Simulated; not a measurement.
# Se6Fe2P2, PBE: a self-consistent calculation at fixed positions

Program: an electronic-structure code (development build), plane waves with its own PAW datasets. The system is an isolated atom, molecule or cluster in a periodic box.

## Input

Lengths are in Å, energies in eV and positions fractional. Keys for the starting density, mixing and convergence are left out.

```yaml
crystal:
  lattice:
    - [16.220233, 0.0, 0.0]
    - [0.0, 16.220233, 0.0]
    - [0.0, 0.0, 16.220233]
  atoms:
    - { symbol: Se, position: [0.5, 0.5, 0.5] }
    - { symbol: Fe, position: [0.437166038, 0.401253734, 0.403318601], spin: 4 }
    - { symbol: P, position: [0.437166038, 0.616293512, 0.471317328] }
    - { symbol: Se, position: [0.491265819, 0.297464784, 0.5] }
    - { symbol: Se, position: [0.506462177, 0.728856085, 0.5] }
    - { symbol: Se, position: [0.320232295, 0.406296416, 0.5] }
    - { symbol: Se, position: [0.305035936, 0.620024453, 0.5] }
    - { symbol: Fe, position: [0.62339592, 0.508773623, 0.401945285], spin: 4 }
    - { symbol: P, position: [0.62339592, 0.293733844, 0.471317328] }
    - { symbol: Se, position: [0.692692059, 0.406296416, 0.5] }
kpoints:
  mp_grid: { grid: [1, 1, 1], shift: [0.0, 0.0, 0.0] }
magnetization:
  spin_polarized: true
scf:
  occupations: { method: fermi_dirac }
hamiltonian:
  pseudopotentials: { kind: paw }
  xc: pbe
basis:
  ecutwfc: 420
```

## Result

- Free energy: -43279.9025 eV per cell, -4327.9903 eV per atom (its zero depends on the PAW datasets)
- Energy extrapolated to zero smearing: -43279.7466 eV per cell
- Valence electrons: 138
- k-points at the start of the run: 1
- Spin: collinear
- Total spin moment of the cell: about 7.0 μB

Electrons near each atom are the smooth valence density's integral over a sphere (radii in Å: Se 1.40, Fe 1.40, P 1.39). The spheres may overlap, only waves up to 11 Å⁻¹ are summed, and the values aren't ionic charges. The spin moments are the program's own, from other spheres that don't overlap.

| Atom | Electrons | Spin moment, μB |
|---|---|---|
| Se 1 | 15.09 | 0.03 |
| Fe 2 | 15.16 | 3.06 |
| P 3 | 4.81 | -0.01 |
| Se 4 | 15.04 | 0.05 |
| Se 5 | 14.92 | 0.02 |
| Se 6 | 14.71 | 0.16 |
| Se 7 | 14.89 | -0.04 |
| Fe 8 | 14.93 | 3.09 |
| P 9 | 4.51 | -0.08 |
| Se 10 | 15.03 | 0.04 |

Long-wave Fourier components of the smooth valence density, as its integral over the cell times exp(-iG·r), in electrons:

| h k l | d, Å | Re | Im |
|---|---|---|---|
| 0 0 1 | 16.220 | -130 | -19.6 |
| 0 1 0 | 16.220 | -93.4 | -15.9 |
| 1 0 0 | 16.220 | -98.4 | -8.25 |
| 0 1 1 | 11.469 | 81.9 | 30.9 |
| 0 1 -1 | 11.469 | 91.7 | -2.61 |
| 1 0 1 | 11.469 | 95.1 | 24.8 |
| 1 0 -1 | 11.469 | 89.0 | -6.69 |
| 1 1 0 | 11.469 | 71.7 | 15.5 |
| 1 -1 0 | 11.469 | 53.4 | -5.51 |
| 1 1 1 | 9.365 | -66.0 | -26.8 |
| 1 1 -1 | 9.365 | -68.1 | -3.07 |
| 1 -1 1 | 9.365 | -55.7 | -11.7 |
| 1 -1 -1 | 9.365 | -40.4 | 17.9 |
| 0 0 2 | 8.110 | 109 | 31.3 |

This state isn't known to be the ground state.
